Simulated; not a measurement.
# TmIr, HSE06: a self-consistent calculation at fixed positions

Program: an electronic-structure code (development build), plane waves with its own PAW datasets. The cell is a known structure type with other elements put in, at an estimated volume. It was generated, and needn't be a real material.

## Input

Lengths are in Å, energies in eV and positions fractional. Keys for the starting density, mixing and convergence are left out.

```yaml
crystal:
  lattice:
    - [3.426781, 0.0, 0.0]
    - [0.0, 3.426781, 0.0]
    - [0.0, 0.0, 3.426781]
  atoms:
    - { symbol: Tm, position: [0.5, 0.5, 0.5] }
    - { symbol: Ir, position: [0.0, 0.0, 0.0] }
kpoints:
  mp_grid: { grid: [3, 3, 3], shift: [0, 0, 0] }
magnetization:
  spin_polarized: false
scf:
  occupations: { method: fermi_dirac }
hamiltonian:
  pseudopotentials: { kind: paw }
  xc: hse06
basis:
  ecutwfc: 420
```

## Result

The hybrid ran on the mesh above. Its free energy and density were then corrected to a 5×5×5 mesh, by adding the change that a PBE run showed between the two meshes.

- Free energy: -24847.5121 eV per cell, -12423.7560 eV per atom (its zero depends on the PAW datasets)
- Valence electrons: 40
- k-points at the start of the run: 4
- Spin: not polarised

Electrons near each atom are the smooth valence density's integral over a sphere (radii in Å: Tm 1.40, Ir 1.40). The spheres may overlap, only waves up to 11 Å⁻¹ are summed, and the values aren't ionic charges.

| Atom | Electrons |
|---|---|
| Tm 1 | 20.79 |
| Ir 2 | 15.86 |

Long-wave Fourier components of the smooth valence density, as its integral over the cell times exp(-iG·r), in electrons:

| h k l | d, Å | Re | Im |
|---|---|---|---|
| 0 0 1 | 3.427 | -5.50 | 0.00 |
| 0 1 0 | 3.427 | -5.50 | 0.00 |
| 1 0 0 | 3.427 | -5.50 | 0.00 |
| 0 1 1 | 2.423 | 21.2 | 0.00 |
| 0 1 -1 | 2.423 | 21.2 | 0.00 |
| 1 0 1 | 2.423 | 21.2 | 0.00 |
| 1 0 -1 | 2.423 | 21.2 | 0.00 |
| 1 1 0 | 2.423 | 21.2 | 0.00 |
| 1 -1 0 | 2.423 | 21.2 | 0.00 |
| 1 1 1 | 1.978 | -5.87 | 0.00 |
| 1 1 -1 | 1.978 | -5.87 | 0.00 |
| 1 -1 1 | 1.978 | -5.87 | 0.00 |
| 1 -1 -1 | 1.978 | -5.87 | 0.00 |
| 0 0 2 | 1.713 | 13.8 | 0.00 |

A later search on this cell and these settings reached a state 268 meV per atom lower, so the state above isn't the ground state.
